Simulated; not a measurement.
# Cs2ScF6Na, a composed functional: a self-consistent calculation at fixed positions

Program: an electronic-structure code (development build), plane waves with its own PAW datasets. The cell is a known structure type with other elements put in, then strained and with its atoms displaced. It was generated, and needn't be a real material.

## Input

Lengths are in Å, energies in eV and positions fractional. Keys for the starting density, mixing and convergence are left out.

```yaml
crystal:
  lattice:
    - [0.004496, 4.353164, 4.309618]
    - [4.402866, -0.039687, 4.353802]
    - [4.408242, 4.402724, -0.045063]
  atoms:
    - { symbol: Cs, position: [0.267747, 0.268326, 0.209957] }
    - { symbol: Cs, position: [0.734641, 0.749552, 0.753145] }
    - { symbol: Sc, position: [0.019675, 0.007444, 0.969245] }
    - { symbol: F, position: [0.759384, 0.282784, 0.20116] }
    - { symbol: F, position: [0.255532, 0.747848, 0.239362] }
    - { symbol: F, position: [0.239194, 0.76856, 0.759043] }
    - { symbol: F, position: [0.796318, 0.232904, 0.755018] }
    - { symbol: F, position: [0.231827, 0.207895, 0.782933] }
    - { symbol: F, position: [0.790246, 0.762201, 0.236515] }
    - { symbol: Na, position: [0.511822, 0.503916, 0.483342] }
kpoints:
  mp_grid: { grid: [4, 4, 4], shift: [0.5, 0.5, 0.5] }
magnetization:
  spin_polarized: false
scf:
  occupations: { method: fermi_dirac }
  lower_state_search: "off"
hamiltonian:
  pseudopotentials: { kind: paw }
  xc: { exchange: { rpbe: 0.87, pbe: 0.13 }, correlation: pbe }
basis:
  ecutwfc: 420
```

## Result

- Free energy: -19862.6917 eV per cell, -1986.2692 eV per atom (its zero depends on the PAW datasets)
- Energy extrapolated to zero smearing: -19862.6917 eV per cell
- Valence electrons: 80
- k-points at the start of the run: 32
- Spin: not polarised

Electrons near each atom are the smooth valence density's integral over a sphere (radii in Å: Cs 1.40, Sc 1.40, F 0.96, Na 1.40). The spheres may overlap, only waves up to 11 Å⁻¹ are summed, and the values aren't ionic charges.

| Atom | Electrons |
|---|---|
| Cs 1 | 6.74 |
| Cs 2 | 6.75 |
| Sc 3 | 10.47 |
| F 4 | 6.72 |
| F 5 | 6.72 |
| F 6 | 6.74 |
| F 7 | 6.75 |
| F 8 | 6.80 |
| F 9 | 6.73 |
| Na 10 | 8.38 |

Long-wave Fourier components of the smooth valence density, as its integral over the cell times exp(-iG·r), in electrons:

| h k l | d, Å | Re | Im |
|---|---|---|---|
| 0 0 1 | 5.102 | 7.11 | 1.02 |
| 0 1 0 | 5.094 | 2.25 | 0.26 |
| 1 1 1 | 5.032 | 6.39 | -0.15 |
| 1 0 0 | 5.025 | 4.31 | -0.83 |
| 0 1 1 | 4.403 | 17.8 | 3.03 |
| 1 0 1 | 4.397 | 17.9 | 1.48 |
| 1 1 0 | 4.354 | 18.4 | -5.02 |
| 0 1 -1 | 3.126 | 8.01 | -8.83 |
| 1 1 2 | 3.115 | 8.60 | 1.87 |
| 1 -1 0 | 3.108 | 8.74 | -1.76 |
| 1 0 -1 | 3.096 | 8.47 | -4.62 |
| 1 2 1 | 3.096 | 9.28 | 0.99 |
| 2 1 1 | 3.063 | 9.68 | 2.64 |
| 1 0 2 | 2.666 | 0.24 | 1.31 |

This state isn't known to be the ground state.
